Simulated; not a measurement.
# Si2Ca4Ir4, PBE: a self-consistent calculation at fixed positions

Program: an electronic-structure code (development build), plane waves with its own PAW datasets. The cell is strained, with displaced atoms. It was generated, and needn't be a real material.

## Input

Lengths are in Å, energies in eV and positions fractional. Keys for the starting density, mixing and convergence are left out.

```yaml
crystal:
  lattice:
    - [4.834098, 2.890495, -0.055685]
    - [4.870828, -2.951384, -0.026836]
    - [1.362434, 0.027427, -7.176085]
  atoms:
    - { symbol: Si, position: [0.572458, 0.423596, 0.762141] }
    - { symbol: Si, position: [0.433222, 0.558362, 0.244577] }
    - { symbol: Ca, position: [0.719959, 0.995173, 0.134942] }
    - { symbol: Ca, position: [0.026419, 0.272675, 0.350776] }
    - { symbol: Ca, position: [0.272013, 0.008802, 0.863752] }
    - { symbol: Ca, position: [0.992536, 0.725628, 0.642906] }
    - { symbol: Ir, position: [0.768019, 0.501751, 0.98889] }
    - { symbol: Ir, position: [0.491122, 0.221807, 0.509297] }
    - { symbol: Ir, position: [0.218814, 0.513856, 0.998676] }
    - { symbol: Ir, position: [0.492386, 0.767102, 0.496923] }
kpoints:
  mp_grid: { grid: [4, 4, 3], shift: [0.5, 0.5, 0.0] }
magnetization:
  spin_polarized: false
scf:
  occupations: { method: fermi_dirac, width: 0.0753 }
  lower_state_search: "off"
hamiltonian:
  pseudopotentials: { kind: paw }
  xc: pbe
basis:
  ecutwfc: 420
```

## Result

- Free energy: -56287.2314 eV per cell, -5628.7231 eV per atom (its zero depends on the PAW datasets)
- Energy extrapolated to zero smearing: -56287.2027 eV per cell
- Valence electrons: 116
- k-points at the start of the run: 24
- Spin: not polarised

Electrons near each atom are the smooth valence density's integral over a sphere (radii in Å: Si 1.40, Ca 1.40, Ir 1.40). The spheres may overlap, only waves up to 11 Å⁻¹ are summed, and the values aren't ionic charges.

| Atom | Electrons |
|---|---|
| Si 1 | 3.85 |
| Si 2 | 3.76 |
| Ca 3 | 8.56 |
| Ca 4 | 8.56 |
| Ca 5 | 8.58 |
| Ca 6 | 8.58 |
| Ir 7 | 16.19 |
| Ir 8 | 16.05 |
| Ir 9 | 16.19 |
| Ir 10 | 16.05 |

Long-wave Fourier components of the smooth valence density, as its integral over the cell times exp(-iG·r), in electrons:

| h k l | d, Å | Re | Im |
|---|---|---|---|
| 0 0 1 | 7.164 | 1.21 | 1.65 |
| 0 1 0 | 5.011 | -15.4 | 1.05 |
| 1 0 0 | 4.947 | -15.3 | -2.18 |
| 1 1 0 | 4.759 | -9.27 | 0.04 |
| 1 1 1 | 4.377 | 0.70 | 0.58 |
| 0 1 1 | 4.300 | -27.4 | -0.06 |
| 1 0 1 | 4.298 | 26.6 | 1.88 |
| 0 1 -1 | 3.936 | -10.4 | 1.48 |
| 1 0 -1 | 3.877 | 11.8 | 2.09 |
| 1 1 -1 | 3.650 | 1.63 | -0.37 |
| 0 0 2 | 3.582 | 38.0 | 0.92 |
| 1 1 2 | 3.175 | 18.6 | -0.07 |
| 1 0 2 | 3.066 | -6.74 | 0.21 |
| 0 1 2 | 3.053 | -6.31 | -0.04 |

This state isn't known to be the ground state.
